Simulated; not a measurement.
# Ca2Al2F10, PBE: a self-consistent calculation at fixed positions

Program: an electronic-structure code (development build), plane waves with its own PAW datasets. The cell is strained, with displaced atoms. It was generated, and needn't be a real material.

## Input

Lengths are in Å, energies in eV and positions fractional. Keys for the starting density, mixing and convergence are left out.

```yaml
crystal:
  lattice:
    - [4.331979, 3.246185, -0.081659]
    - [4.229894, -3.105395, -0.003367]
    - [3.121852, 0.132788, -6.930488]
  atoms:
    - { symbol: Ca, position: [0.481176, 0.469763, 0.773318] }
    - { symbol: Ca, position: [0.485839, 0.530006, 0.237478] }
    - { symbol: Al, position: [0.014274, 0.982468, 0.001537] }
    - { symbol: Al, position: [0.98083, 0.045227, 0.490264] }
    - { symbol: F, position: [0.912795, 0.099605, 0.734949] }
    - { symbol: F, position: [0.044379, 0.958421, 0.234447] }
    - { symbol: F, position: [0.760691, 0.277471, 0.026947] }
    - { symbol: F, position: [0.665582, 0.284968, 0.448943] }
    - { symbol: F, position: [0.269023, 0.729179, 0.962885] }
    - { symbol: F, position: [0.32523, 0.730982, 0.515494] }
    - { symbol: F, position: [0.76787, 0.805068, 0.105413] }
    - { symbol: F, position: [0.235021, 0.207378, 0.37211] }
    - { symbol: F, position: [0.242334, 0.198429, 0.883451] }
    - { symbol: F, position: [0.817231, 0.762182, 0.605939] }
kpoints:
  mp_grid: { grid: [4, 4, 3], shift: [0.0, 0.5, 0.5] }
magnetization:
  spin_polarized: false
scf:
  occupations: { method: fermi_dirac }
  lower_state_search: "off"
hamiltonian:
  pseudopotentials: { kind: paw }
  xc: pbe
basis:
  ecutwfc: 420
```

## Result

- Free energy: -12814.2876 eV per cell, -915.3063 eV per atom (its zero depends on the PAW datasets)
- Energy extrapolated to zero smearing: -12814.2876 eV per cell
- Valence electrons: 96
- k-points at the start of the run: 24
- Spin: not polarised

Electrons near each atom are the smooth valence density's integral over a sphere (radii in Å: Ca 1.40, Al 1.40, F 0.96). The spheres may overlap, only waves up to 11 Å⁻¹ are summed, and the values aren't ionic charges.

| Atom | Electrons |
|---|---|
| Ca 1 | 8.69 |
| Ca 2 | 8.65 |
| Al 3 | 5.91 |
| Al 4 | 4.23 |
| F 5 | 6.76 |
| F 6 | 6.80 |
| F 7 | 6.80 |
| F 8 | 6.78 |
| F 9 | 6.86 |
| F 10 | 6.72 |
| F 11 | 6.83 |
| F 12 | 6.82 |
| F 13 | 6.84 |
| F 14 | 6.76 |

Long-wave Fourier components of the smooth valence density, as its integral over the cell times exp(-iG·r), in electrons:

| h k l | d, Å | Re | Im |
|---|---|---|---|
| 0 0 1 | 6.898 | 2.26 | -1.58 |
| 1 0 0 | 4.964 | -2.86 | -0.58 |
| 0 1 0 | 4.869 | 1.67 | -1.97 |
| 1 0 1 | 4.721 | 2.50 | 0.56 |
| 0 1 1 | 4.534 | 2.75 | -1.78 |
| 1 1 1 | 4.227 | -0.34 | -1.93 |
| 1 1 0 | 3.885 | 28.2 | 0.28 |
| 0 1 -1 | 3.586 | -1.53 | 1.14 |
| 1 0 -1 | 3.573 | 2.45 | -0.81 |
| 0 0 2 | 3.449 | 2.20 | 1.93 |
| 1 1 2 | 3.376 | 2.39 | -0.67 |
| 1 0 2 | 3.311 | 21.2 | -5.29 |
| 0 1 2 | 3.209 | 21.7 | 2.58 |
| 1 -1 0 | 3.174 | 21.4 | 0.59 |

This state isn't known to be the ground state.
